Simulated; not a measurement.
# KNb4O6, r2SCAN +U: a self-consistent calculation at fixed positions

Program: an electronic-structure code (development build), plane waves with its own PAW datasets. The cell is strained, with displaced atoms. It was generated, and needn't be a real material.

## Input

Lengths are in Å, energies in eV and positions fractional. Keys for the starting density, mixing and convergence are left out.

```yaml
crystal:
  lattice:
    - [4.23393, -0.013668, -0.025513]
    - [-0.013668, 4.111431, -0.047311]
    - [-0.050884, -0.094358, 8.018694]
  atoms:
    - { symbol: K, position: [0.923182, 0.986432, 0.009079] }
    - { symbol: Nb, position: [0.005534, 0.469719, 0.498574] }
    - { symbol: Nb, position: [0.545465, 0.056744, 0.506673] }
    - { symbol: Nb, position: [0.514721, 0.532856, 0.259929] }
    - { symbol: Nb, position: [0.508205, 0.556738, 0.779098] }
    - { symbol: O, position: [0.493269, 0.552469, 0.011333] }
    - { symbol: O, position: [0.524222, 0.016973, 0.280861] }
    - { symbol: O, position: [0.960538, 0.538152, 0.242245] }
    - { symbol: O, position: [0.487118, 0.001713, 0.760695] }
    - { symbol: O, position: [0.032344, 0.495655, 0.780805] }
    - { symbol: O, position: [0.959497, 0.039106, 0.493334] }
kpoints:
  mp_grid: { grid: [4, 5, 3], shift: [0.0, 0.5, 0.5] }
magnetization:
  spin_polarized: false
scf:
  occupations: { method: fermi_dirac, width: 0.1311 }
  lower_state_search: "off"
hamiltonian:
  pseudopotentials: { kind: paw }
  xc: r2scan
  hubbard:
    projectors: all-electron-ortho-atomic
    sites: [{ species: Nb, l: d, u_eff: 2.31 }]
basis:
  ecutwfc: 500
```

## Result

- Free energy: -23205.7002 eV per cell, -2109.6091 eV per atom (its zero depends on the PAW datasets)
- Energy extrapolated to zero smearing: -23205.6225 eV per cell
- Valence electrons: 97
- k-points at the start of the run: 31
- Spin: not polarised

Electrons near each atom are the smooth valence density's integral over a sphere (radii in Å: K 1.40, Nb 1.40, O 0.95). The spheres may overlap, only waves up to 11 Å⁻¹ are summed, and the values aren't ionic charges.

| Atom | Electrons |
|---|---|
| K 1 | 7.93 |
| Nb 2 | 12.16 |
| Nb 3 | 12.72 |
| Nb 4 | 11.92 |
| Nb 5 | 12.00 |
| O 6 | 5.85 |
| O 7 | 5.97 |
| O 8 | 5.83 |
| O 9 | 5.88 |
| O 10 | 5.74 |
| O 11 | 6.11 |

Eigenvalues of the Hubbard occupation matrices (for one spin):

- Nb 2 4d: 0.20 0.28 0.45 0.48 0.56
- Nb 3 4d: 0.22 0.30 0.43 0.47 0.53
- Nb 4 4d: 0.21 0.29 0.35 0.44 0.49
- Nb 5 4d: 0.22 0.30 0.35 0.39 0.43

Long-wave Fourier components of the smooth valence density, as its integral over the cell times exp(-iG·r), in electrons:

| h k l | d, Å | Re | Im |
|---|---|---|---|
| 0 0 1 | 8.017 | -13.2 | -0.93 |
| 1 0 0 | 4.234 | -12.4 | 8.31 |
| 0 1 0 | 4.111 | -11.1 | 1.49 |
| 0 0 2 | 4.008 | -2.10 | 6.69 |
| 1 0 -1 | 3.763 | -7.58 | -0.56 |
| 1 0 1 | 3.724 | 0.21 | -1.65 |
| 0 1 -1 | 3.693 | -5.56 | 7.67 |
| 0 1 1 | 3.624 | -5.60 | 9.00 |
| 1 -1 0 | 2.959 | -4.62 | 8.19 |
| 1 1 0 | 2.939 | -4.08 | 1.35 |
| 1 0 -2 | 2.929 | 16.4 | 6.48 |
| 0 1 -2 | 2.904 | 16.5 | -4.51 |
| 1 0 2 | 2.893 | 17.0 | 0.45 |
| 0 1 2 | 2.837 | 15.2 | -8.59 |

This state isn't known to be the ground state.
